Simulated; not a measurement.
# Se10Pd2Cu2K2, r2SCAN +U: a self-consistent calculation at fixed positions

Program: an electronic-structure code (development build), plane waves with its own PAW datasets. The cell is a crystal's, with a point defect. It was generated, and needn't be a real material. It carries a charge of +1 e.

## Input

Lengths are in Å, energies in eV and positions fractional. Keys for the starting density, mixing and convergence are left out.

```yaml
crystal:
  lattice:
    - [6.203197, -0.100109, -0.120691]
    - [-0.118404, 7.279677, -0.022308]
    - [-2.093228, 0.004463, 8.806367]
  atoms:
    - { symbol: Se, position: [0.546604, 0.017649, 0.527144] }
    - { symbol: Pd, position: [0.500153, 0.472655, 0.477814] }
    - { symbol: Cu, position: [0.123995, 0.234801, 0.639369] }
    - { symbol: Cu, position: [0.897581, 0.734224, 0.420661] }
    - { symbol: Pd, position: [0.719008, 0.303235, 0.644893] }
    - { symbol: Se, position: [0.272806, 0.751204, 0.362606] }
    - { symbol: Se, position: [0.724648, 0.250271, 0.893985] }
    - { symbol: Se, position: [0.303861, 0.751859, 0.095532] }
    - { symbol: Se, position: [0.059429, 0.719396, 0.658337] }
    - { symbol: Se, position: [0.92578, 0.246157, 0.336077] }
    - { symbol: Se, position: [0.366174, 0.97354, 0.731923] }
    - { symbol: Se, position: [0.671782, 0.473259, 0.284693] }
    - { symbol: Se, position: [0.652958, 0.042782, 0.286432] }
    - { symbol: Se, position: [0.312201, 0.495615, 0.728561] }
    - { symbol: K, position: [0.292182, 0.220618, 0.030366] }
    - { symbol: K, position: [0.794232, 0.735075, 0.975588] }
kpoints:
  mp_grid: { grid: [3, 3, 2], shift: [0.0, 0.0, 0.0] }
magnetization:
  spin_polarized: false
scf:
  occupations: { method: fermi_dirac, width: 0.1088 }
  lower_state_search: "off"
hamiltonian:
  pseudopotentials: { kind: paw }
  xc: r2scan
  hubbard: { projectors: atomic, sites: [{ species: Cu, l: d, u_eff: 2.14 }] }
total_charge: 1
basis:
  ecutwfc: 500
```

## Result

- Free energy: -85108.8039 eV per cell, -5319.3002 eV per atom (its zero depends on the PAW datasets)
- Energy extrapolated to zero smearing: -85108.6708 eV per cell
- Valence electrons: 251
- k-points at the start of the run: 10
- Spin: not polarised

Electrons near each atom are the smooth valence density's integral over a sphere (radii in Å: Se 1.40, Pd 1.40, Cu 1.40, K 1.40). The spheres may overlap, only waves up to 11 Å⁻¹ are summed, and the values aren't ionic charges.

| Atom | Electrons |
|---|---|
| Se 1 | 15.09 |
| Pd 2 | 17.62 |
| Cu 3 | 18.54 |
| Cu 4 | 18.67 |
| Pd 5 | 17.68 |
| Se 6 | 14.93 |
| Se 7 | 15.02 |
| Se 8 | 14.89 |
| Se 9 | 15.22 |
| Se 10 | 15.22 |
| Se 11 | 14.98 |
| Se 12 | 15.25 |
| Se 13 | 15.24 |
| Se 14 | 15.14 |
| K 15 | 7.83 |
| K 16 | 7.81 |

Eigenvalues of the Hubbard occupation matrices (for one spin):

- Cu 3 3d: 0.98 0.98 0.99 0.99 0.99
- Cu 4 3d: 0.97 0.98 0.99 0.99 0.99

Long-wave Fourier components of the smooth valence density, as the integral over the cell of the density times exp(-iG·r), in electrons:

| h k l | d, Å | Re | Im |
|---|---|---|---|
| 0 0 1 | 8.764 | -65.6 | 8.22 |
| 0 1 0 | 7.277 | -9.18 | -9.89 |
| 1 0 0 | 6.005 | -19.0 | 6.11 |
| 1 0 -1 | 5.657 | -31.1 | -12.4 |
| 0 1 -1 | 5.618 | -19.3 | 1.92 |
| 0 1 1 | 5.579 | 34.1 | 1.20 |
| 1 -1 0 | 4.708 | -40.4 | -12.2 |
| 1 1 0 | 4.558 | 30.4 | 6.99 |
| 1 -1 -1 | 4.525 | -7.87 | 5.80 |
| 1 0 1 | 4.460 | 24.6 | -4.40 |
| 1 1 -1 | 4.410 | 8.18 | 3.15 |
| 0 0 2 | 4.382 | -13.4 | 0.58 |
| 1 0 -2 | 4.056 | 37.7 | 7.95 |
| 1 -1 1 | 3.851 | 4.02 | 5.98 |

This state isn't known to be the ground state.
